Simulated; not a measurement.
# I6Cs2Te, BLYP: a self-consistent calculation at fixed positions

Program: an electronic-structure code (development build), plane waves with its own PAW datasets. The cell is a crystal's, with a point defect. It was generated, and needn't be a real material.

## Input

Lengths are in Å, energies in eV and positions fractional. Keys for the starting density, mixing and convergence are left out.

```yaml
crystal:
  lattice:
    - [0.002332, 5.881395, 5.880081]
    - [5.879128, 0.00466, 5.877753]
    - [5.880192, 5.88013, 0.003597]
  atoms:
    - { symbol: I, position: [0.696345, 0.220163, 0.278266] }
    - { symbol: I, position: [0.272, 0.749806, 0.24608] }
    - { symbol: I, position: [0.223862, 0.725144, 0.810742] }
    - { symbol: I, position: [0.738229, 0.238319, 0.734069] }
    - { symbol: Cs, position: [0.273568, 0.196381, 0.754963] }
    - { symbol: I, position: [0.76446, 0.761233, 0.222059] }
    - { symbol: Cs, position: [0.230316, 0.289779, 0.224617] }
    - { symbol: I, position: [0.82177, 0.714099, 0.702032] }
    - { symbol: Te, position: [0.957981, 0.013133, 0.011442] }
kpoints:
  mp_grid: { grid: [3, 3, 3], shift: [0.0, 0.0, 0.0] }
magnetization:
  spin_polarized: false
scf:
  occupations: { method: fermi_dirac }
  lower_state_search: "off"
hamiltonian:
  pseudopotentials: { kind: paw }
  xc: blyp
basis:
  ecutwfc: 420
```

## Result

- Free energy: -63563.5293 eV per cell, -7062.6144 eV per atom (its zero depends on the PAW datasets)
- Energy extrapolated to zero smearing: -63563.4497 eV per cell
- Valence electrons: 136
- k-points at the start of the run: 14
- Spin: not polarised

Electrons near each atom are the smooth valence density's integral over a sphere (radii in Å: I 1.40, Cs 1.40, Te 1.40). The spheres may overlap, only waves up to 11 Å⁻¹ are summed, and the values aren't ionic charges.

| Atom | Electrons |
|---|---|
| I 1 | 15.11 |
| I 2 | 15.05 |
| I 3 | 15.12 |
| I 4 | 15.07 |
| Cs 5 | 6.71 |
| I 6 | 15.10 |
| Cs 7 | 6.67 |
| I 8 | 15.06 |
| Te 9 | 14.06 |

Long-wave Fourier components of the smooth valence density, as the integral over the cell of the density times exp(-iG·r), in electrons:

| h k l | d, Å | Re | Im |
|---|---|---|---|
| 1 1 1 | 6.791 | 16.4 | 1.89 |
| 1 0 0 | 6.788 | 15.6 | 18.3 |
| 0 0 1 | 6.786 | 15.2 | -2.03 |
| 0 1 0 | 6.784 | 13.7 | 16.0 |
| 0 1 1 | 5.878 | 14.7 | 0.57 |
| 1 0 1 | 5.878 | 12.8 | 1.35 |
| 1 1 0 | 5.877 | 27.4 | 19.7 |
| 2 1 1 | 4.158 | 8.00 | 9.70 |
| 1 1 2 | 4.158 | -3.17 | 9.13 |
| 1 2 1 | 4.157 | 12.6 | -3.60 |
| 1 0 -1 | 4.156 | 11.4 | -16.5 |
| 1 -1 0 | 4.155 | -8.45 | -5.06 |
| 0 1 -1 | 4.154 | 9.27 | 10.0 |
| 2 1 2 | 3.546 | 27.1 | 19.9 |

This state isn't known to be the ground state.
